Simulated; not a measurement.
# F2Sr2Se2Cu2, PBE: a self-consistent calculation at fixed positions

Program: an electronic-structure code (development build), plane waves with its own PAW datasets. The cell matches entry 1528748 of the Crystallography Open Database, at 1.019 times its volume per atom.

## Input

Lengths are in Å, energies in eV and positions fractional. Keys for the starting density, mixing and convergence are left out.

```yaml
crystal:
  lattice:
    - [4.088158, 0.0, 0.0]
    - [0.0, 4.088158, 0.0]
    - [0.0, 0.0, 8.89675]
  atoms:
    - { symbol: F, position: [0.25, 0.75, 0.5] }
    - { symbol: F, position: [0.75, 0.25, 0.5] }
    - { symbol: Sr, position: [0.25, 0.25, 0.1601] }
    - { symbol: Sr, position: [0.75, 0.75, 0.8399] }
    - { symbol: Se, position: [0.25, 0.25, 0.6708] }
    - { symbol: Se, position: [0.75, 0.75, 0.3292] }
    - { symbol: Cu, position: [0.25, 0.75, 0.0] }
    - { symbol: Cu, position: [0.75, 0.25, 0.0] }
kpoints:
  mp_grid: { grid: [5, 5, 2], shift: [0.5, 0.5, 0.5] }
magnetization:
  spin_polarized: false
scf:
  occupations: { method: fermi_dirac, width: 0.0116 }
  lower_state_search: "off"
hamiltonian:
  pseudopotentials: { kind: paw }
  xc: pbe
basis:
  ecutwfc: 420
```

## Result

- Free energy: -32886.3950 eV per cell, -4110.7994 eV per atom (its zero depends on the PAW datasets)
- Energy extrapolated to zero smearing: -32886.3938 eV per cell
- Valence electrons: 104
- k-points at the start of the run: 6
- Spin: not polarised

Electrons near each atom are the smooth valence density's integral over a sphere (radii in Å: F 0.96, Sr 1.40, Se 1.40, Cu 1.40). The spheres may overlap, only waves up to 11 Å⁻¹ are summed, and the values aren't ionic charges.

| Atom | Electrons |
|---|---|
| F 1 | 6.56 |
| F 2 | 6.56 |
| Sr 3 | 8.43 |
| Sr 4 | 8.43 |
| Se 5 | 14.60 |
| Se 6 | 14.60 |
| Cu 7 | 18.68 |
| Cu 8 | 18.68 |

Long-wave Fourier components of the smooth valence density, as its integral over the cell times exp(-iG·r), in electrons:

| h k l | d, Å | Re | Im |
|---|---|---|---|
| 0 0 1 | 8.897 | 18.1 | 0.00 |
| 0 0 2 | 4.448 | 25.8 | 0.00 |
| 0 1 1 | 3.715 | 11.7 | 0.00 |
| 0 1 -1 | 3.715 | -11.7 | 0.00 |
| 1 0 1 | 3.715 | 11.7 | 0.00 |
| 1 0 -1 | 3.715 | -11.7 | 0.00 |
| 0 1 2 | 3.010 | -26.5 | 0.00 |
| 0 1 -2 | 3.010 | 26.5 | 0.00 |
| 1 0 2 | 3.010 | -26.5 | 0.00 |
| 1 0 -2 | 3.010 | 26.5 | 0.00 |
| 0 0 3 | 2.966 | 30.4 | 0.00 |
| 1 1 0 | 2.891 | 9.57 | 0.00 |
| 1 -1 0 | 2.891 | -9.57 | 0.00 |
| 1 1 1 | 2.749 | 22.7 | 0.00 |

This state isn't known to be the ground state.
